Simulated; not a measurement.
# K4O4Ag4Pd, PBE: a self-consistent calculation at fixed positions

Program: an electronic-structure code (development build), plane waves with its own PAW datasets. The cell is a crystal's, with a point defect. It was generated, and needn't be a real material.

## Input

Lengths are in Å, energies in eV and positions fractional. Keys for the starting density, mixing and convergence are left out.

```yaml
crystal:
  lattice:
    - [0.059369, -0.037308, 5.57001]
    - [4.920669, -4.997501, 2.872831]
    - [4.979808, 5.116009, -2.764963]
  atoms:
    - { symbol: K, position: [0.765831, 0.177849, 0.1774] }
    - { symbol: K, position: [0.05661, 0.182875, 0.824066] }
    - { symbol: K, position: [0.768635, 0.82159, 0.827953] }
    - { symbol: K, position: [0.421075, 0.820476, 0.179012] }
    - { symbol: O, position: [0.256627, 0.209967, 0.203613] }
    - { symbol: O, position: [0.538824, 0.203984, 0.791083] }
    - { symbol: O, position: [0.256321, 0.790725, 0.792136] }
    - { symbol: O, position: [0.948226, 0.795167, 0.205507] }
    - { symbol: Ag, position: [0.399371, 0.202617, 0.5003] }
    - { symbol: Ag, position: [0.395681, 0.505372, 0.794438] }
    - { symbol: Ag, position: [0.101145, 0.794556, 0.494842] }
    - { symbol: Ag, position: [0.11047, 0.500515, 0.20268] }
    - { symbol: Pd, position: [0.887526, 0.388709, 0.500168] }
kpoints:
  mp_grid: { grid: [4, 3, 3], shift: [0.5, 0.5, 0.0] }
magnetization:
  spin_polarized: false
scf:
  occupations: { method: fermi_dirac }
  lower_state_search: "off"
hamiltonian:
  pseudopotentials: { kind: paw }
  xc: pbe
basis:
  ecutwfc: 420
```

## Result

- Free energy: -45753.3603 eV per cell, -3519.4893 eV per atom (its zero depends on the PAW datasets)
- Energy extrapolated to zero smearing: -45753.3474 eV per cell
- Valence electrons: 154
- k-points at the start of the run: 18
- Spin: not polarised

Electrons near each atom are the smooth valence density's integral over a sphere (radii in Å: K 1.40, O 0.95, Ag 1.40, Pd 1.40). The spheres may overlap, only waves up to 11 Å⁻¹ are summed, and the values aren't ionic charges.

| Atom | Electrons |
|---|---|
| K 1 | 7.91 |
| K 2 | 7.91 |
| K 3 | 7.87 |
| K 4 | 7.86 |
| O 5 | 5.57 |
| O 6 | 5.55 |
| O 7 | 5.58 |
| O 8 | 5.58 |
| Ag 9 | 18.14 |
| Ag 10 | 18.20 |
| Ag 11 | 18.11 |
| Ag 12 | 18.21 |
| Pd 13 | 17.12 |

Long-wave Fourier components of the smooth valence density, as its integral over the cell times exp(-iG·r), in electrons:

| h k l | d, Å | Re | Im |
|---|---|---|---|
| 0 0 1 | 7.146 | -21.2 | -0.53 |
| 0 1 0 | 6.977 | -18.0 | -9.99 |
| 0 1 -1 | 5.037 | 0.06 | 10.4 |
| 0 1 1 | 4.948 | 0.46 | 9.60 |
| 1 1 -1 | 4.902 | 2.35 | -23.1 |
| 1 1 0 | 4.899 | -1.00 | 24.6 |
| 1 0 0 | 4.845 | 12.5 | -29.1 |
| 1 0 -1 | 4.809 | -9.61 | 28.2 |
| 0 0 2 | 3.573 | -13.2 | 0.37 |
| 1 1 -2 | 3.520 | -3.40 | -22.2 |
| 1 1 1 | 3.516 | 2.79 | 21.0 |
| 1 2 -1 | 3.512 | 7.97 | -19.4 |
| 1 0 1 | 3.511 | -9.94 | -16.6 |
| 1 2 0 | 3.496 | -8.29 | 20.1 |

This state isn't known to be the ground state.
